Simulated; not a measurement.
# BiRb2NaF6, a composed functional: a self-consistent calculation at fixed positions

Program: an electronic-structure code (development build), plane waves with its own PAW datasets. The cell is strained, with displaced atoms. It was generated, and needn't be a real material.

## Input

Lengths are in Å, energies in eV and positions fractional. Keys for the starting density, mixing and convergence are left out.

```yaml
crystal:
  lattice:
    - [-0.022476, 4.391788, 4.380998]
    - [4.5158, -0.163973, 4.522495]
    - [4.416049, 4.433534, -0.064222]
  atoms:
    - { symbol: Bi, position: [0.002006, 0.006472, 0.992719] }
    - { symbol: Rb, position: [0.260832, 0.235552, 0.254794] }
    - { symbol: Rb, position: [0.734058, 0.77747, 0.762291] }
    - { symbol: Na, position: [0.477831, 0.532111, 0.51078] }
    - { symbol: F, position: [0.768614, 0.236414, 0.239887] }
    - { symbol: F, position: [0.238568, 0.785819, 0.208489] }
    - { symbol: F, position: [0.235122, 0.778156, 0.757314] }
    - { symbol: F, position: [0.757113, 0.240369, 0.76987] }
    - { symbol: F, position: [0.253906, 0.247062, 0.751808] }
    - { symbol: F, position: [0.73433, 0.764547, 0.215727] }
kpoints:
  mp_grid: { grid: [2, 2, 2], shift: [0, 0, 0] }
magnetization:
  spin_polarized: false
scf:
  occupations: { method: fermi_dirac }
hamiltonian:
  pseudopotentials: { kind: paw }
  xc: { exchange: pbe, correlation: pbe, exx: { coeff: 0.326 } }
basis:
  ecutwfc: 420
```

## Result

The hybrid ran on the mesh above. Its free energy and density were then corrected to a 4×4×4 mesh, by adding the change that a PBE run showed between the two meshes.

- Free energy: -25282.9531 eV per cell, -2528.2953 eV per atom (its zero depends on the PAW datasets)
- Valence electrons: 84
- k-points at the start of the run: 8
- Spin: not polarised

Electrons near each atom are the smooth valence density's integral over a sphere (radii in Å: Bi 1.40, Rb 1.40, Na 1.40, F 0.96). The spheres may overlap, only waves up to 11 Å⁻¹ are summed, and the values aren't ionic charges.

| Atom | Electrons |
|---|---|
| Bi 1 | 12.98 |
| Rb 2 | 7.45 |
| Rb 3 | 7.45 |
| Na 4 | 8.37 |
| F 5 | 6.77 |
| F 6 | 6.80 |
| F 7 | 6.80 |
| F 8 | 6.78 |
| F 9 | 6.76 |
| F 10 | 6.75 |

Long-wave Fourier components of the smooth valence density, as its integral over the cell times exp(-iG·r), in electrons:

| h k l | d, Å | Re | Im |
|---|---|---|---|
| 0 1 0 | 5.335 | 9.97 | 0.73 |
| 0 0 1 | 5.179 | 8.67 | 1.34 |
| 1 0 0 | 5.116 | 3.84 | -1.18 |
| 1 1 1 | 5.082 | 3.54 | 0.80 |
| 1 0 1 | 4.490 | 19.2 | 2.07 |
| 1 1 0 | 4.480 | 18.8 | -2.36 |
| 0 1 1 | 4.476 | 19.1 | 0.30 |
| 0 1 -1 | 3.246 | 13.7 | 1.07 |
| 1 -1 0 | 3.213 | 12.7 | 2.44 |
| 1 2 1 | 3.192 | 12.3 | -4.34 |
| 1 0 -1 | 3.141 | 12.3 | 1.91 |
| 1 1 2 | 3.128 | 12.3 | -0.19 |
| 2 1 1 | 3.102 | 12.7 | -3.02 |
| 1 -1 1 | 2.765 | -0.15 | -1.38 |

This state isn't known to be the ground state.
